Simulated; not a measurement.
# S8Ir2Mn4, r2SCAN: a self-consistent calculation at fixed positions

Program: an electronic-structure code (development build), plane waves with its own PAW datasets. The cell is a slab in vacuum. It was generated, and needn't be a real material.

## Input

Lengths are in Å, energies in eV and positions fractional. Keys for the starting density, mixing and convergence are left out.

```yaml
crystal:
  lattice:
    - [9.985695, 0.0, 0.0]
    - [-0.18329, 7.295189, 0.0]
    - [0.0, 0.0, 11.761001]
  atoms:
    - { symbol: S, position: [0.27753, 0.656825, 0.072835] }
    - { symbol: S, position: [0.517495, 0.384418, 0.212583] }
    - { symbol: S, position: [0.502526, 0.883063, 0.215924] }
    - { symbol: S, position: [0.760666, 0.159483, 0.077271] }
    - { symbol: S, position: [0.000958, 0.353964, 0.234179] }
    - { symbol: S, position: [0.748513, 0.602417, 0.081927] }
    - { symbol: S, position: [0.273985, 0.116671, 0.073044] }
    - { symbol: S, position: [0.014872, 0.867223, 0.247668] }
    - { symbol: Ir, position: [0.878084, 0.873208, 0.077937] }
    - { symbol: Ir, position: [0.124439, 0.373469, 0.067846] }
    - { symbol: Mn, position: [0.510259, 0.146989, 0.072148] }
    - { symbol: Mn, position: [0.250655, 0.885843, 0.223502] }
    - { symbol: Mn, position: [0.74822, 0.363546, 0.23353] }
    - { symbol: Mn, position: [0.494678, 0.623568, 0.064408] }
kpoints:
  mp_grid: { grid: [2, 3, 1], shift: [0.5, 0.0, 0.0] }
magnetization:
  spin_polarized: false
scf:
  occupations: { method: gaussian, width: 0.0768 }
  lower_state_search: "off"
hamiltonian:
  pseudopotentials: { kind: paw }
  xc: r2scan
basis:
  ecutwfc: 500
```

## Result

- Free energy: -46746.2443 eV per cell, -3339.0175 eV per atom (its zero depends on the PAW datasets)
- Energy extrapolated to zero smearing: -46746.2186 eV per cell
- Valence electrons: 142
- k-points at the start of the run: 3
- Spin: not polarised

Electrons near each atom are the smooth valence density's integral over a sphere (radii in Å: S 1.32, Ir 1.40, Mn 1.40). The spheres may overlap, only waves up to 11 Å⁻¹ are summed, and the values aren't ionic charges.

| Atom | Electrons |
|---|---|
| S 1 | 5.29 |
| S 2 | 5.26 |
| S 3 | 5.13 |
| S 4 | 5.24 |
| S 5 | 5.18 |
| S 6 | 5.25 |
| S 7 | 5.25 |
| S 8 | 5.14 |
| Ir 9 | 15.70 |
| Ir 10 | 15.67 |
| Mn 11 | 14.16 |
| Mn 12 | 14.13 |
| Mn 13 | 14.20 |
| Mn 14 | 14.24 |

Long-wave Fourier components of the smooth valence density, as its integral over the cell times exp(-iG·r), in electrons:

| h k l | d, Å | Re | Im |
|---|---|---|---|
| 0 0 1 | 11.761 | 83.0 | -88.4 |
| 1 0 0 | 9.982 | -7.21 | 0.52 |
| 1 0 1 | 7.611 | -7.02 | 1.64 |
| 1 0 -1 | 7.611 | -9.86 | -3.41 |
| 0 1 0 | 7.295 | -0.22 | -3.32 |
| 0 1 1 | 6.199 | -3.70 | -3.25 |
| 0 1 -1 | 6.199 | 0.46 | -0.03 |
| 1 -1 0 | 5.962 | -5.66 | -7.03 |
| 0 0 2 | 5.880 | 1.89 | -71.9 |
| 1 1 0 | 5.821 | 9.75 | -5.77 |
| 1 -1 1 | 5.318 | -5.41 | 20.8 |
| 1 -1 -1 | 5.318 | 22.8 | -4.19 |
| 1 1 1 | 5.217 | -18.1 | -5.98 |
| 1 1 -1 | 5.217 | 6.21 | 23.1 |

This state isn't known to be the ground state.
